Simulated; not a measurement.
# HfRu2Sn2, r2SCAN: a self-consistent calculation at fixed positions

Program: an electronic-structure code (development build), plane waves with its own PAW datasets. The cell is a known structure type with other elements put in, then strained and with its atoms displaced. It was generated, and needn't be a real material.

## Input

Lengths are in Å, energies in eV and positions fractional. Keys for the starting density, mixing and convergence are left out.

```yaml
crystal:
  lattice:
    - [0.01507, 4.516505, 0.061792]
    - [4.324207, 0.01507, -0.035361]
    - [2.210861, 2.193753, -5.340229]
  atoms:
    - { symbol: Hf, position: [0.029733, 0.000915, 0.988952] }
    - { symbol: Ru, position: [0.776901, 0.251671, 0.485852] }
    - { symbol: Ru, position: [0.227061, 0.737392, 0.509977] }
    - { symbol: Sn, position: [0.371733, 0.400197, 0.223526] }
    - { symbol: Sn, position: [0.633763, 0.614734, 0.758548] }
kpoints:
  mp_grid: { grid: [4, 5, 4], shift: [0.0, 0.0, 0.5] }
magnetization:
  spin_polarized: false
scf:
  occupations: { method: gaussian, width: 0.0122 }
  lower_state_search: "off"
hamiltonian:
  pseudopotentials: { kind: paw }
  xc: r2scan
basis:
  ecutwfc: 500
```

## Result

- Free energy: -39590.3381 eV per cell, -7918.0676 eV per atom (its zero depends on the PAW datasets)
- Energy extrapolated to zero smearing: -39590.3380 eV per cell
- Valence electrons: 86
- k-points at the start of the run: 40
- Spin: not polarised

Electrons near each atom are the smooth valence density's integral over a sphere (radii in Å: Hf 1.40, Ru 1.40, Sn 1.40). The spheres may overlap, only waves up to 11 Å⁻¹ are summed, and the values aren't ionic charges.

| Atom | Electrons |
|---|---|
| Hf 1 | 23.50 |
| Ru 2 | 15.12 |
| Ru 3 | 15.12 |
| Sn 4 | 12.64 |
| Sn 5 | 12.68 |

Long-wave Fourier components of the smooth valence density, as its integral over the cell times exp(-iG·r), in electrons:

| h k l | d, Å | Re | Im |
|---|---|---|---|
| 0 0 1 | 5.351 | -2.34 | 1.34 |
| 1 0 0 | 4.201 | 10.1 | -3.65 |
| 1 0 1 | 4.120 | 1.90 | -3.05 |
| 0 1 1 | 4.031 | 5.18 | 1.12 |
| 0 1 0 | 3.987 | 3.38 | 0.58 |
| 1 1 1 | 3.134 | 14.5 | -3.04 |
| 1 -1 0 | 3.112 | 14.1 | -1.77 |
| 1 0 -1 | 2.837 | 21.9 | -4.87 |
| 0 1 2 | 2.774 | 27.5 | 2.91 |
| 1 0 2 | 2.763 | 23.9 | -0.07 |
| 0 1 -1 | 2.730 | 26.1 | -1.99 |
| 1 -1 -1 | 2.726 | 32.2 | -5.03 |
| 1 1 0 | 2.713 | 34.0 | -2.77 |
| 1 1 2 | 2.696 | 35.4 | 0.08 |

This state isn't known to be the ground state.
